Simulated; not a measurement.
# Ca2C2O6, RPBE: a self-consistent calculation at fixed positions

Program: an electronic-structure code (development build), plane waves with its own PAW datasets. The cell matches entry 9000968 of the Crystallography Open Database, at 1.005 times its volume per atom.

## Input

Lengths are in Å, energies in eV and positions fractional. Keys for the starting density, mixing and convergence are left out.

```yaml
crystal:
  lattice:
    - [2.493094, 4.318162, 0.0]
    - [-2.493094, 4.318162, 0.0]
    - [-2.493094, 1.439384, 5.794186]
  atoms:
    - { symbol: Ca, position: [0.0, 0.0, 0.0] }
    - { symbol: Ca, position: [0.5, 0.0, 0.5] }
    - { symbol: C, position: [0.25, 0.5, 0.75] }
    - { symbol: C, position: [0.75, 0.5, 0.25] }
    - { symbol: O, position: [0.5047, 0.2453, 0.75] }
    - { symbol: O, position: [0.25, 0.7547, 0.75] }
    - { symbol: O, position: [0.9953, 0.5, 0.75] }
    - { symbol: O, position: [0.4953, 0.7547, 0.25] }
    - { symbol: O, position: [0.75, 0.2453, 0.25] }
    - { symbol: O, position: [0.0047, 0.5, 0.25] }
kpoints:
  mp_grid: { grid: [4, 5, 3], shift: [0.0, 0.5, 0.0] }
magnetization:
  spin_polarized: false
scf:
  occupations: { method: fermi_dirac }
  lower_state_search: "off"
hamiltonian:
  pseudopotentials: { kind: paw }
  xc: rpbe
basis:
  ecutwfc: 420
```

## Result

- Free energy: -7569.8360 eV per cell, -756.9836 eV per atom (its zero depends on the PAW datasets)
- Energy extrapolated to zero smearing: -7569.8360 eV per cell
- Valence electrons: 64
- k-points at the start of the run: 31
- Spin: not polarised

Electrons near each atom are the smooth valence density's integral over a sphere (radii in Å: Ca 1.40, C 1.06, O 0.95). The spheres may overlap, only waves up to 11 Å⁻¹ are summed, and the values aren't ionic charges.

| Atom | Electrons |
|---|---|
| Ca 1 | 8.50 |
| Ca 2 | 8.50 |
| C 3 | 6.18 |
| C 4 | 6.18 |
| O 5 | 6.02 |
| O 6 | 6.02 |
| O 7 | 6.02 |
| O 8 | 6.02 |
| O 9 | 6.02 |
| O 10 | 6.02 |

Long-wave Fourier components of the smooth valence density, as its integral over the cell times exp(-iG·r), in electrons:

| h k l | d, Å | Re | Im |
|---|---|---|---|
| 1 1 1 | 3.867 | -1.17 | 0.00 |
| 0 1 0 | 3.867 | -1.17 | 0.00 |
| 1 0 -1 | 3.867 | -1.17 | 0.00 |
| 1 1 -1 | 3.063 | 24.1 | 0.00 |
| 0 1 2 | 3.063 | 24.1 | 0.00 |
| 1 0 1 | 3.063 | 24.1 | 0.00 |
| 0 0 2 | 2.897 | -19.6 | 0.00 |
| 1 2 1 | 2.493 | 4.28 | 0.00 |
| 2 1 0 | 2.493 | 4.28 | 0.00 |
| 1 -1 -1 | 2.493 | 4.28 | 0.00 |
| 1 2 0 | 2.290 | 14.9 | 0.00 |
| 1 2 2 | 2.290 | -14.9 | 0.00 |
| 2 1 1 | 2.290 | 14.9 | 0.00 |
| 2 1 -1 | 2.290 | -14.9 | 0.00 |

This state isn't known to be the ground state.
